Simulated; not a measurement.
# Si2Pt6Na2, a composed functional: a self-consistent calculation at fixed positions

Program: an electronic-structure code (development build), plane waves with its own PAW datasets. The cell is a known structure type with other elements put in, then strained and with its atoms displaced. It was generated, and needn't be a real material.

## Input

Lengths are in Å, energies in eV and positions fractional. Keys for the starting density, mixing and convergence are left out.

```yaml
crystal:
  lattice:
    - [2.960371, 4.976084, 0.009196]
    - [-2.96202, 4.977037, 0.04216]
    - [-0.032709, 0.029421, 5.857448]
  atoms:
    - { symbol: Si, position: [0.308476, 0.345709, 0.522235] }
    - { symbol: Si, position: [0.66648, 0.658772, 0.493173] }
    - { symbol: Pt, position: [0.503252, 0.506607, 0.236914] }
    - { symbol: Pt, position: [0.520798, 0.992137, 0.251006] }
    - { symbol: Pt, position: [0.99911, 0.488668, 0.252016] }
    - { symbol: Pt, position: [0.998622, 0.49928, 0.758636] }
    - { symbol: Pt, position: [0.494461, 0.015076, 0.763786] }
    - { symbol: Pt, position: [0.52738, 0.50741, 0.767021] }
    - { symbol: Na, position: [0.003907, 0.001573, 0.016178] }
    - { symbol: Na, position: [0.991602, 0.99857, 0.493629] }
kpoints:
  mp_grid: { grid: [4, 4, 3], shift: [0.0, 0.5, 0.0] }
magnetization:
  spin_polarized: false
scf:
  occupations: { method: fermi_dirac }
  lower_state_search: "off"
hamiltonian:
  pseudopotentials: { kind: paw }
  xc:
    exchange: { pbe: { weight: 1.0, kappa: 0.85, mu: 0.2416 } }
    correlation: pbe
basis:
  ecutwfc: 420
```

## Result

- Free energy: -79615.6538 eV per cell, -7961.5654 eV per atom (its zero depends on the PAW datasets)
- Energy extrapolated to zero smearing: -79615.5879 eV per cell
- Valence electrons: 134
- k-points at the start of the run: 24
- Spin: not polarised

Electrons near each atom are the smooth valence density's integral over a sphere (radii in Å: Si 1.40, Pt 1.40, Na 1.40). The spheres may overlap, only waves up to 11 Å⁻¹ are summed, and the values aren't ionic charges.

| Atom | Electrons |
|---|---|
| Si 1 | 5.05 |
| Si 2 | 5.37 |
| Pt 3 | 17.15 |
| Pt 4 | 17.12 |
| Pt 5 | 17.22 |
| Pt 6 | 17.28 |
| Pt 7 | 17.12 |
| Pt 8 | 17.21 |
| Na 9 | 8.32 |
| Na 10 | 8.30 |

Long-wave Fourier components of the smooth valence density, as its integral over the cell times exp(-iG·r), in electrons:

| h k l | d, Å | Re | Im |
|---|---|---|---|
| 0 0 1 | 5.857 | -0.90 | -0.99 |
| 0 1 0 | 5.090 | -17.0 | -0.46 |
| 1 0 0 | 5.089 | -16.0 | 4.56 |
| 1 1 0 | 4.976 | -16.9 | -3.34 |
| 0 1 1 | 3.870 | 1.41 | -1.39 |
| 1 0 -1 | 3.850 | -1.85 | 0.67 |
| 1 0 1 | 3.833 | -0.84 | -1.20 |
| 0 1 -1 | 3.814 | -1.15 | 1.03 |
| 1 1 1 | 3.812 | 3.89 | -2.30 |
| 1 1 -1 | 3.773 | 1.57 | 0.58 |
| 1 -1 0 | 2.961 | -6.15 | 0.51 |
| 0 0 2 | 2.929 | -48.1 | 2.89 |
| 1 2 0 | 2.895 | -5.67 | 7.85 |
| 2 1 0 | 2.894 | -5.60 | 2.07 |

This state isn't known to be the ground state.
